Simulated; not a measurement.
# Ga2Cl3Li7, a composed functional: a self-consistent calculation at fixed positions

Program: an electronic-structure code (development build), plane waves with its own PAW datasets. The cell is a slab in vacuum. It was generated, and needn't be a real material.

## Input

Lengths are in Å, energies in eV and positions fractional. Keys for the starting density, mixing and convergence are left out.

```yaml
crystal:
  lattice:
    - [22.685939, 0.0, 0.0]
    - [0.131929, -4.013665, 0.0]
    - [0.0, 0.0, 11.140398]
  atoms:
    - { symbol: Ga, position: [0.658186, 0.784013, 0.100963] }
    - { symbol: Ga, position: [0.846778, 0.748243, 0.079954] }
    - { symbol: Cl, position: [0.435411, 0.782382, 0.088179] }
    - { symbol: Cl, position: [0.065768, 0.772492, 0.088301] }
    - { symbol: Li, position: [0.152184, 0.232964, 0.08448] }
    - { symbol: Li, position: [0.657805, 0.28588, 0.089189] }
    - { symbol: Li, position: [0.348088, 0.276967, 0.092764] }
    - { symbol: Li, position: [0.837754, 0.262054, 0.096159] }
    - { symbol: Li, position: [0.750457, 0.787007, 0.094995] }
    - { symbol: Cl, position: [0.250546, 0.787832, 0.08582] }
    - { symbol: Li, position: [0.560869, 0.740466, 0.101034] }
    - { symbol: Li, position: [0.938482, 0.726696, 0.081799] }
kpoints:
  mp_grid: { grid: [1, 5, 1], shift: [0.0, 0.5, 0.0] }
magnetization:
  spin_polarized: false
scf:
  occupations: { method: fermi_dirac }
  lower_state_search: "off"
hamiltonian:
  pseudopotentials: { kind: paw }
  xc: { exchange: r2scan, correlation: pbe }
basis:
  ecutwfc: 500
```

## Result

- Free energy: -12265.9490 eV per cell, -1022.1624 eV per atom (its zero depends on the PAW datasets)
- Energy extrapolated to zero smearing: -12265.8747 eV per cell
- Valence electrons: 68
- k-points at the start of the run: 3
- Spin: not polarised

Electrons near each atom are the smooth valence density's integral over a sphere (radii in Å: Ga 1.40, Cl 1.28, Li 1.40). The spheres may overlap, only waves up to 11 Å⁻¹ are summed, and the values aren't ionic charges.

| Atom | Electrons |
|---|---|
| Ga 1 | 12.11 |
| Ga 2 | 12.11 |
| Cl 3 | 6.21 |
| Cl 4 | 6.21 |
| Li 5 | 2.17 |
| Li 6 | 3.41 |
| Li 7 | 2.16 |
| Li 8 | 3.37 |
| Li 9 | 3.15 |
| Cl 10 | 6.20 |
| Li 11 | 2.54 |
| Li 12 | 2.65 |

Long-wave Fourier components of the smooth valence density, as its integral over the cell times exp(-iG·r), in electrons:

| h k l | d, Å | Re | Im |
|---|---|---|---|
| 1 0 0 | 22.674 | 0.22 | 14.0 |
| 2 0 0 | 11.337 | -10.0 | 0.24 |
| 0 0 1 | 11.140 | 54.9 | -34.8 |
| 1 0 1 | 9.999 | 8.65 | 12.2 |
| 1 0 -1 | 9.999 | -6.95 | 10.4 |
| 2 0 1 | 7.946 | -9.35 | 6.30 |
| 2 0 -1 | 7.946 | -6.98 | -4.24 |
| 3 0 0 | 7.558 | 0.09 | 0.30 |
| 3 0 1 | 6.254 | -0.56 | -0.83 |
| 3 0 -1 | 6.254 | -0.86 | 1.73 |
| 4 0 0 | 5.668 | -15.2 | 0.80 |
| 0 0 2 | 5.570 | 24.6 | -51.9 |
| 1 0 2 | 5.409 | 14.3 | 5.47 |
| 1 0 -2 | 5.409 | -10.0 | 3.94 |

This state isn't known to be the ground state.
